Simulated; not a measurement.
# Th4Ag2, PBE with spin-orbit coupling: a self-consistent calculation at fixed positions

Program: an electronic-structure code (development build), plane waves with its own PAW datasets. The cell is strained, with displaced atoms. It was generated, and needn't be a real material.

## Input

Lengths are in Å, energies in eV and positions fractional. Keys for the starting density, mixing and convergence are left out.

```yaml
crystal:
  lattice:
    - [-0.031893, -0.129436, 5.632082]
    - [3.666931, -3.882723, 2.879392]
    - [3.805478, 3.989378, -2.920819]
  atoms:
    - { symbol: Th, position: [0.674635, 0.510717, 0.839257] }
    - { symbol: Th, position: [0.159659, 0.17784, 0.475942] }
    - { symbol: Th, position: [0.322602, 0.498444, 0.185898] }
    - { symbol: Th, position: [0.834398, 0.830363, 0.508074] }
    - { symbol: Ag, position: [0.247504, 0.958994, 0.979679] }
    - { symbol: Ag, position: [0.756761, 0.975401, 0.957374] }
kpoints:
  mp_grid: { grid: [4, 4, 4], shift: [0.5, 0.5, 0.0] }
magnetization:
  noncollinear: true
  spin_orbit: true
scf:
  occupations: { method: fermi_dirac }
hamiltonian:
  pseudopotentials: { kind: paw_fr }
  xc: pbe
basis:
  ecutwfc: 420
```

## Result

- Free energy: -68413.3327 eV per cell, -11402.2221 eV per atom (its zero depends on the PAW datasets)
- Energy extrapolated to zero smearing: -68413.2096 eV per cell
- Valence electrons: 86
- k-points at the start of the run: 32
- Spin: spinor wavefunctions, with every site's spin moment under 0.01 μB

Electrons near each atom are the smooth valence density's integral over a sphere (radii in Å: Th 1.40, Ag 1.40). The spheres may overlap, only waves up to 11 Å⁻¹ are summed, and the values aren't ionic charges.

| Atom | Electrons |
|---|---|
| Th 1 | 8.60 |
| Th 2 | 8.57 |
| Th 3 | 8.58 |
| Th 4 | 8.62 |
| Ag 5 | 18.32 |
| Ag 6 | 18.34 |

Long-wave Fourier components of the smooth valence density, as the integral over the cell of the density times exp(-iG·r), in electrons:

| h k l | d, Å | Re | Im |
|---|---|---|---|
| 0 0 1 | 5.449 | 23.6 | 5.09 |
| 0 1 0 | 5.300 | 23.5 | 7.05 |
| 1 1 -1 | 4.650 | 4.54 | -1.07 |
| 1 0 -1 | 4.517 | 5.19 | 0.27 |
| 1 1 0 | 4.473 | 0.97 | 0.43 |
| 1 0 0 | 4.457 | 1.94 | 0.07 |
| 0 1 -1 | 3.867 | 19.9 | 0.30 |
| 0 1 1 | 3.735 | 14.9 | 11.8 |
| 1 1 -2 | 3.017 | -7.15 | -1.58 |
| 1 2 -1 | 2.953 | 16.8 | 0.57 |
| 1 0 -2 | 2.948 | 13.3 | -0.67 |
| 1 0 1 | 2.899 | -12.1 | -0.01 |
| 1 2 0 | 2.877 | -6.42 | 1.62 |
| 1 1 1 | 2.874 | 9.89 | -0.46 |

This state isn't known to be the ground state.
